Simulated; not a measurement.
# Dy4In2, PBE +U: a self-consistent calculation at fixed positions

Program: an electronic-structure code (development build), plane waves with its own PAW datasets. The cell matches entry 1525488 of the Crystallography Open Database, at 1.000 times its volume per atom.

## Input

Lengths are in Å, energies in eV and positions fractional. Keys for the starting density, mixing and convergence are left out.

```yaml
crystal:
  lattice:
    - [5.34347744, 0.0, 0.0]
    - [-2.67173872, 4.62758348, 0.0]
    - [0.0, 0.0, 6.67759665]
  atoms:
    - { symbol: Dy, position: [0.3333, 0.6667, 0.75], spin: 5.0 }
    - { symbol: Dy, position: [0.6666, 0.3333, 0.25], spin: 5.0 }
    - { symbol: In, position: [0.3333, 0.6667, 0.25] }
    - { symbol: In, position: [0.6666, 0.3333, 0.75] }
    - { symbol: Dy, position: [0.0, 0.0, 0.0], spin: 5.0 }
    - { symbol: Dy, position: [0.0, 0.0, 0.5], spin: 5.0 }
kpoints:
  mp_grid: { grid: [4, 4, 3], shift: [0.0, 0.0, 0.0] }
magnetization:
  spin_polarized: true
scf:
  occupations: { method: fermi_dirac }
hamiltonian:
  pseudopotentials: { kind: paw }
  xc: pbe
  hubbard:
    projectors: all-electron-ortho-atomic
    sites: [{ species: Dy, l: f, u_eff: 6.42 }]
basis:
  ecutwfc: 420
```

## Result

- Free energy: -53616.9069 eV per cell, -8936.1511 eV per atom (its zero depends on the PAW datasets)
- Energy extrapolated to zero smearing: -53616.8180 eV per cell
- Valence electrons: 106
- k-points at the start of the run: 26 (the crystal's symmetry wasn't imposed)
- Spin: collinear
- Total spin moment of the cell: about 22.0 μB

Electrons near each atom are the smooth valence density's integral over a sphere (radii in Å: Dy 1.40, In 1.40). The spheres may overlap, only waves up to 11 Å⁻¹ are summed, and the values aren't ionic charges. The spin moments are the program's own, from other spheres that don't overlap.

| Atom | Electrons | Spin moment, μB |
|---|---|---|
| Dy 1 | 17.73 | 5.20 |
| Dy 2 | 17.73 | 5.20 |
| In 3 | 11.58 | -0.04 |
| In 4 | 11.58 | -0.04 |
| Dy 5 | 17.71 | 5.35 |
| Dy 6 | 17.71 | 5.35 |

Long-wave Fourier components of the smooth valence density, as its integral over the cell times exp(-iG·r), in electrons:

| h k l | d, Å | Re | Im |
|---|---|---|---|
| 1 0 0 | 4.628 | 5.71 | -0.01 |
| 1 -1 0 | 4.628 | 5.71 | -0.01 |
| 0 1 0 | 4.628 | 5.72 | 0.00 |
| 1 0 1 | 3.804 | 9.23 | 0.00 |
| 1 0 -1 | 3.804 | -9.23 | 0.00 |
| 1 -1 1 | 3.804 | -9.23 | 0.00 |
| 1 -1 -1 | 3.804 | 9.23 | 0.00 |
| 0 1 1 | 3.804 | -9.23 | 0.00 |
| 0 1 -1 | 3.804 | 9.23 | 0.00 |
| 0 0 2 | 3.339 | -16.7 | 0.00 |
| 1 0 2 | 2.708 | 41.3 | 0.01 |
| 1 0 -2 | 2.708 | 41.3 | 0.01 |
| 1 -1 2 | 2.708 | 41.3 | 0.01 |
| 1 -1 -2 | 2.708 | 41.3 | 0.01 |

This state isn't known to be the ground state. An open f shell has many self-consistent states, and a run often ends in a higher one.
